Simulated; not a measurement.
# Ni4Pr2, PBE +U: a self-consistent calculation at fixed positions

Program: an electronic-structure code (development build), plane waves with its own PAW datasets. The cell matches entry 1539230 of the Crystallography Open Database, at 0.971 times its volume per atom.

## Input

Lengths are in Å, energies in eV and positions fractional. Keys for the starting density, mixing and convergence are left out.

```yaml
crystal:
  lattice:
    - [0.0, 3.5673435, 3.5673435]
    - [3.5673435, 0.0, 3.5673435]
    - [3.5673435, 3.5673435, 0.0]
  atoms:
    - { symbol: Ni, position: [0.625, 0.625, 0.625], spin: 2.0 }
    - { symbol: Ni, position: [0.125, 0.625, 0.625], spin: 2.0 }
    - { symbol: Ni, position: [0.625, 0.625, 0.125], spin: 2.0 }
    - { symbol: Ni, position: [0.625, 0.125, 0.625], spin: 2.0 }
    - { symbol: Pr, position: [0.0, 0.0, 0.0], spin: 2.0 }
    - { symbol: Pr, position: [0.25, 0.25, 0.25], spin: 2.0 }
kpoints:
  mp_grid: { grid: [5, 5, 5], shift: [0.0, 0.0, 0.0] }
magnetization:
  spin_polarized: true
scf:
  occupations: { method: fermi_dirac }
hamiltonian:
  pseudopotentials: { kind: paw }
  xc: pbe
  hubbard:
    projectors: all-electron-ortho-atomic
    sites:
      - { species: Ni, l: d, u_eff: 1.62 }
      - { species: Pr, l: f, u_eff: 4.09 }
basis:
  ecutwfc: 420
```

## Result

- Free energy: -37225.1906 eV per cell, -6204.1984 eV per atom (its zero depends on the PAW datasets)
- Energy extrapolated to zero smearing: -37225.1409 eV per cell
- Valence electrons: 98
- k-points at the start of the run: 63 (the crystal's symmetry wasn't imposed)
- Spin: collinear
- Total spin moment of the cell: about 4.1 μB

Electrons near each atom are the smooth valence density's integral over a sphere (radii in Å: Ni 1.38, Pr 1.40). The spheres may overlap, only waves up to 11 Å⁻¹ are summed, and the values aren't ionic charges. The spin moments are the program's own, from other spheres that don't overlap.

| Atom | Electrons | Spin moment, μB |
|---|---|---|
| Ni 1 | 17.90 | -0.05 |
| Ni 2 | 17.90 | -0.05 |
| Ni 3 | 17.90 | -0.05 |
| Ni 4 | 17.90 | -0.05 |
| Pr 5 | 10.64 | 2.02 |
| Pr 6 | 10.65 | 2.02 |

Long-wave Fourier components of the smooth valence density, as its integral over the cell times exp(-iG·r), in electrons:

| h k l | d, Å | Re | Im |
|---|---|---|---|
| 0 1 0 | 4.119 | -13.8 | 13.8 |
| 1 0 0 | 4.119 | -13.8 | 13.8 |
| 0 0 1 | 4.119 | -13.8 | 13.8 |
| 1 1 1 | 4.119 | -13.8 | -13.8 |
| 1 -1 0 | 2.522 | 8.34 | 0.00 |
| 0 1 -1 | 2.522 | 8.32 | 0.00 |
| 1 0 -1 | 2.522 | 8.33 | 0.00 |
| 1 1 2 | 2.522 | 8.33 | 0.00 |
| 1 2 1 | 2.522 | 8.34 | 0.00 |
| 2 1 1 | 2.522 | 8.35 | 0.01 |
| 1 -1 1 | 2.151 | 18.6 | -18.6 |
| 1 -1 -1 | 2.151 | 18.7 | 18.6 |
| 0 2 1 | 2.151 | 18.6 | 18.6 |
| 2 0 1 | 2.151 | 18.7 | 18.6 |

This state isn't known to be the ground state. An open f shell has many self-consistent states, and a run often ends in a higher one.
